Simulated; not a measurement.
# SBi2Te2O3La, PBEsol: a self-consistent calculation at fixed positions

Program: an electronic-structure code (development build), plane waves with its own PAW datasets. The cell is a stack of two films. It was generated, and needn't be a real material.

## Input

Lengths are in Å, energies in eV and positions fractional. Keys for the starting density, mixing and convergence are left out.

```yaml
crystal:
  lattice:
    - [4.283147, -0.005707, 0.019099]
    - [1.922576, 3.556605, 0.017137]
    - [0.06651, 0.035722, 14.914834]
  atoms:
    - { symbol: S, position: [0.549663, 0.716002, 0.37999] }
    - { symbol: Bi, position: [0.234585, 0.372467, 0.512091] }
    - { symbol: Bi, position: [0.89605, 0.049234, 0.24761] }
    - { symbol: Te, position: [0.885716, 0.045221, 0.659687] }
    - { symbol: Te, position: [0.223091, 0.361189, 0.103818] }
    - { symbol: O, position: [0.972245, 0.741473, 0.86665] }
    - { symbol: O, position: [0.207815, 0.122683, 0.964213] }
    - { symbol: La, position: [0.58683, 0.432953, 0.914287] }
    - { symbol: O, position: [0.334958, 0.050158, 0.818195] }
kpoints:
  mp_grid: { grid: [5, 5, 2], shift: [0.5, 0.0, 0.5] }
magnetization:
  spin_polarized: false
scf:
  occupations: { method: fermi_dirac }
  lower_state_search: "off"
hamiltonian:
  pseudopotentials: { kind: paw }
  xc: pbesol
basis:
  ecutwfc: 420
```

## Result

- Free energy: -47013.5136 eV per cell, -5223.7237 eV per atom (its zero depends on the PAW datasets)
- Energy extrapolated to zero smearing: -47013.3748 eV per cell
- Valence electrons: 97
- k-points at the start of the run: 25
- Spin: not polarised

Electrons near each atom are the smooth valence density's integral over a sphere (radii in Å: S 1.32, Bi 1.40, Te 1.40, O 0.95, La 1.40). The spheres may overlap, only waves up to 11 Å⁻¹ are summed, and the values aren't ionic charges.

| Atom | Electrons |
|---|---|
| S 1 | 5.07 |
| Bi 2 | 12.58 |
| Bi 3 | 12.58 |
| Te 4 | 13.83 |
| Te 5 | 14.00 |
| O 6 | 5.42 |
| O 7 | 5.49 |
| La 8 | 8.16 |
| O 9 | 5.28 |

Long-wave Fourier components of the smooth valence density, as its integral over the cell times exp(-iG·r), in electrons:

| h k l | d, Å | Re | Im |
|---|---|---|---|
| 0 0 1 | 14.914 | 6.75 | 2.86 |
| 0 0 2 | 7.457 | 2.94 | -3.51 |
| 0 0 3 | 4.971 | -6.70 | 12.7 |
| 1 0 0 | 3.771 | 14.4 | -11.7 |
| 0 0 4 | 3.729 | -7.19 | 3.57 |
| 1 0 1 | 3.660 | -4.26 | -7.23 |
| 1 0 -1 | 3.651 | 0.74 | -7.14 |
| 1 1 0 | 3.567 | -0.41 | 12.1 |
| 0 1 0 | 3.559 | 8.11 | -19.3 |
| 1 1 1 | 3.477 | -4.64 | -1.51 |
| 0 1 1 | 3.466 | -5.68 | 3.29 |
| 1 1 -1 | 3.461 | -5.65 | -6.70 |
| 0 1 -1 | 3.458 | 0.28 | -9.35 |
| 1 0 2 | 3.372 | -12.5 | -31.9 |

This state isn't known to be the ground state.
